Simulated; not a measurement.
# LiBa2FSn6, PBE: a self-consistent calculation at fixed positions

Program: an electronic-structure code (development build), plane waves with its own PAW datasets. The cell is a known structure type with other elements put in, at an estimated volume. It was generated, and needn't be a real material.

## Input

Lengths are in Å, energies in eV and positions fractional. Keys for the starting density, mixing and convergence are left out.

```yaml
crystal:
  lattice:
    - [0.0, 4.882324, 4.882324]
    - [4.882324, 0.0, 4.882324]
    - [4.882324, 4.882324, 0.0]
  atoms:
    - { symbol: Li, position: [0.5, 0.5, 0.5] }
    - { symbol: Ba, position: [0.25, 0.25, 0.25] }
    - { symbol: Ba, position: [0.75, 0.75, 0.75] }
    - { symbol: F, position: [0.0, 0.0, 0.0] }
    - { symbol: Sn, position: [0.767, 0.233, 0.233] }
    - { symbol: Sn, position: [0.233, 0.767, 0.233] }
    - { symbol: Sn, position: [0.233, 0.767, 0.767] }
    - { symbol: Sn, position: [0.767, 0.233, 0.767] }
    - { symbol: Sn, position: [0.233, 0.233, 0.767] }
    - { symbol: Sn, position: [0.767, 0.767, 0.233] }
kpoints:
  mp_grid: { grid: [3, 3, 3], shift: [0.0, 0.0, 0.0] }
magnetization:
  spin_polarized: false
scf:
  occupations: { method: fermi_dirac }
  lower_state_search: "off"
hamiltonian:
  pseudopotentials: { kind: paw }
  xc: pbe
basis:
  ecutwfc: 420
```

## Result

- Free energy: -49057.9083 eV per cell, -4905.7908 eV per atom (its zero depends on the PAW datasets)
- Energy extrapolated to zero smearing: -49057.8331 eV per cell
- Valence electrons: 114
- k-points at the start of the run: 4
- Spin: not polarised

Electrons near each atom are the smooth valence density's integral over a sphere (radii in Å: Li 1.40, Ba 1.40, F 0.96, Sn 1.40). The spheres may overlap, only waves up to 11 Å⁻¹ are summed, and the values aren't ionic charges.

| Atom | Electrons |
|---|---|
| Li 1 | 3.18 |
| Ba 2 | 7.49 |
| Ba 3 | 7.49 |
| F 4 | 6.85 |
| Sn 5 | 12.27 |
| Sn 6 | 12.27 |
| Sn 7 | 12.27 |
| Sn 8 | 12.27 |
| Sn 9 | 12.27 |
| Sn 10 | 12.27 |

Long-wave Fourier components of the smooth valence density, as its integral over the cell times exp(-iG·r), in electrons:

| h k l | d, Å | Re | Im |
|---|---|---|---|
| 0 0 1 | 5.638 | 11.4 | 0.00 |
| 0 1 0 | 5.638 | 11.4 | 0.00 |
| 1 0 0 | 5.638 | 11.4 | 0.00 |
| 1 1 1 | 5.638 | 11.4 | 0.00 |
| 0 1 1 | 4.882 | 18.4 | 0.00 |
| 1 0 1 | 4.882 | 18.4 | 0.00 |
| 1 1 0 | 4.882 | 18.4 | 0.00 |
| 0 1 -1 | 3.452 | -1.17 | 0.00 |
| 1 0 -1 | 3.452 | -1.17 | 0.00 |
| 1 1 2 | 3.452 | -1.17 | 0.00 |
| 1 2 1 | 3.452 | -1.17 | 0.00 |
| 1 -1 0 | 3.452 | -1.17 | 0.00 |
| 2 1 1 | 3.452 | -1.17 | 0.00 |
| 0 1 2 | 2.944 | 1.77 | 0.00 |

This state isn't known to be the ground state.
